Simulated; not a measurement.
# Al3InLa, PBE: a self-consistent calculation at fixed positions

Program: an electronic-structure code (development build), plane waves with its own PAW datasets. The cell is a known structure type with other elements put in, at an estimated volume. It was generated, and needn't be a real material.

## Input

Lengths are in Å, energies in eV and positions fractional. Keys for the starting density, mixing and convergence are left out.

```yaml
crystal:
  lattice:
    - [4.314113, 0.0, 0.0]
    - [0.0, 4.314113, 0.0]
    - [0.0, 0.0, 4.314113]
  atoms:
    - { symbol: Al, position: [0.5, 0.0, 0.0] }
    - { symbol: Al, position: [0.0, 0.5, 0.0] }
    - { symbol: Al, position: [0.0, 0.0, 0.5] }
    - { symbol: In, position: [0.0, 0.0, 0.0] }
    - { symbol: La, position: [0.5, 0.5, 0.5] }
kpoints:
  mp_grid: { grid: [4, 4, 4], shift: [0.5, 0.5, 0.5] }
magnetization:
  spin_polarized: false
scf:
  occupations: { method: gaussian, width: 0.2394 }
  lower_state_search: "off"
hamiltonian:
  pseudopotentials: { kind: paw }
  xc: pbe
basis:
  ecutwfc: 420
```

## Result

- Free energy: -13449.8165 eV per cell, -2689.9633 eV per atom (its zero depends on the PAW datasets)
- Energy extrapolated to zero smearing: -13449.7471 eV per cell
- Valence electrons: 33
- k-points at the start of the run: 4
- Spin: not polarised

Electrons near each atom are the smooth valence density's integral over a sphere (radii in Å: Al 1.40, In 1.40, La 1.40). The spheres may overlap, only waves up to 11 Å⁻¹ are summed, and the values aren't ionic charges.

| Atom | Electrons |
|---|---|
| Al 1 | 2.99 |
| Al 2 | 2.99 |
| Al 3 | 2.99 |
| In 4 | 12.94 |
| La 5 | 8.55 |

Long-wave Fourier components of the smooth valence density, as its integral over the cell times exp(-iG·r), in electrons:

| h k l | d, Å | Re | Im |
|---|---|---|---|
| 0 0 1 | 4.314 | 4.51 | 0.00 |
| 0 1 0 | 4.314 | 4.51 | 0.00 |
| 1 0 0 | 4.314 | 4.51 | 0.00 |
| 0 1 1 | 3.050 | 11.2 | 0.00 |
| 0 1 -1 | 3.050 | 11.2 | 0.00 |
| 1 0 1 | 3.050 | 11.2 | 0.00 |
| 1 0 -1 | 3.050 | 11.2 | 0.00 |
| 1 1 0 | 3.050 | 11.2 | 0.00 |
| 1 -1 0 | 3.050 | 11.2 | 0.00 |
| 1 1 1 | 2.491 | 3.13 | 0.00 |
| 1 1 -1 | 2.491 | 3.13 | 0.00 |
| 1 -1 1 | 2.491 | 3.13 | 0.00 |
| 1 -1 -1 | 2.491 | 3.13 | 0.00 |
| 0 0 2 | 2.157 | 6.81 | 0.00 |

This state isn't known to be the ground state.
